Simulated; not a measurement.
# B6Si, HSE06: a self-consistent calculation at fixed positions

Program: an electronic-structure code (development build), plane waves with its own PAW datasets. The cell is strained, with displaced atoms. It was generated, and needn't be a real material.

## Input

Lengths are in Å, energies in eV and positions fractional. Keys for the starting density, mixing and convergence are left out.

```yaml
crystal:
  lattice:
    - [4.175277, 0.069876, -0.025755]
    - [0.069876, 4.24466, -0.063275]
    - [-0.025755, -0.063275, 4.177885]
  atoms:
    - { symbol: B, position: [0.214038, 0.459966, 0.484231] }
    - { symbol: B, position: [0.486708, 0.231993, 0.496261] }
    - { symbol: B, position: [0.784122, 0.497242, 0.500472] }
    - { symbol: B, position: [0.525043, 0.786909, 0.513875] }
    - { symbol: B, position: [0.50166, 0.513061, 0.215798] }
    - { symbol: B, position: [0.501413, 0.495746, 0.772861] }
    - { symbol: Si, position: [0.955878, 0.032197, 0.998386] }
kpoints:
  mp_grid: { grid: [3, 3, 3], shift: [0, 0, 0] }
magnetization:
  spin_polarized: false
scf:
  occupations: { method: fermi_dirac }
hamiltonian:
  pseudopotentials: { kind: paw }
  xc: hse06
basis:
  ecutwfc: 420
```

## Result

The hybrid ran on the mesh above. Its free energy and density were then corrected to a 4×4×4 mesh, by adding the change that a PBE run showed between the two meshes.

- Free energy: -1567.0320 eV per cell, -223.8617 eV per atom (its zero depends on the PAW datasets)
- Valence electrons: 22
- k-points at the start of the run: 14
- Spin: not polarised

Electrons near each atom are the smooth valence density's integral over a sphere (radii in Å: B 1.15, Si 1.40). The spheres may overlap, only waves up to 11 Å⁻¹ are summed, and the values aren't ionic charges.

| Atom | Electrons |
|---|---|
| B 1 | 3.70 |
| B 2 | 3.90 |
| B 3 | 3.75 |
| B 4 | 3.48 |
| B 5 | 3.61 |
| B 6 | 3.74 |
| Si 7 | 2.37 |

Long-wave Fourier components of the smooth valence density, as its integral over the cell times exp(-iG·r), in electrons:

| h k l | d, Å | Re | Im |
|---|---|---|---|
| 0 1 0 | 4.242 | -5.76 | -0.86 |
| 0 0 1 | 4.176 | -5.70 | -0.02 |
| 1 0 0 | 4.173 | -5.59 | 0.67 |
| 1 1 0 | 3.025 | 2.05 | -0.08 |
| 0 1 -1 | 3.021 | 2.76 | 0.19 |
| 1 0 -1 | 2.969 | 2.63 | 0.25 |
| 1 0 1 | 2.935 | 2.26 | -0.04 |
| 0 1 1 | 2.933 | 2.51 | 0.47 |
| 1 -1 0 | 2.927 | 3.01 | 0.37 |
| 1 1 -1 | 2.485 | 1.95 | -0.04 |
| 1 1 1 | 2.416 | 1.93 | 0.06 |
| 1 -1 1 | 2.411 | 0.92 | 0.19 |
| 1 -1 -1 | 2.383 | 0.67 | 0.14 |
| 0 2 0 | 2.121 | 1.42 | 0.42 |

This state isn't known to be the ground state.
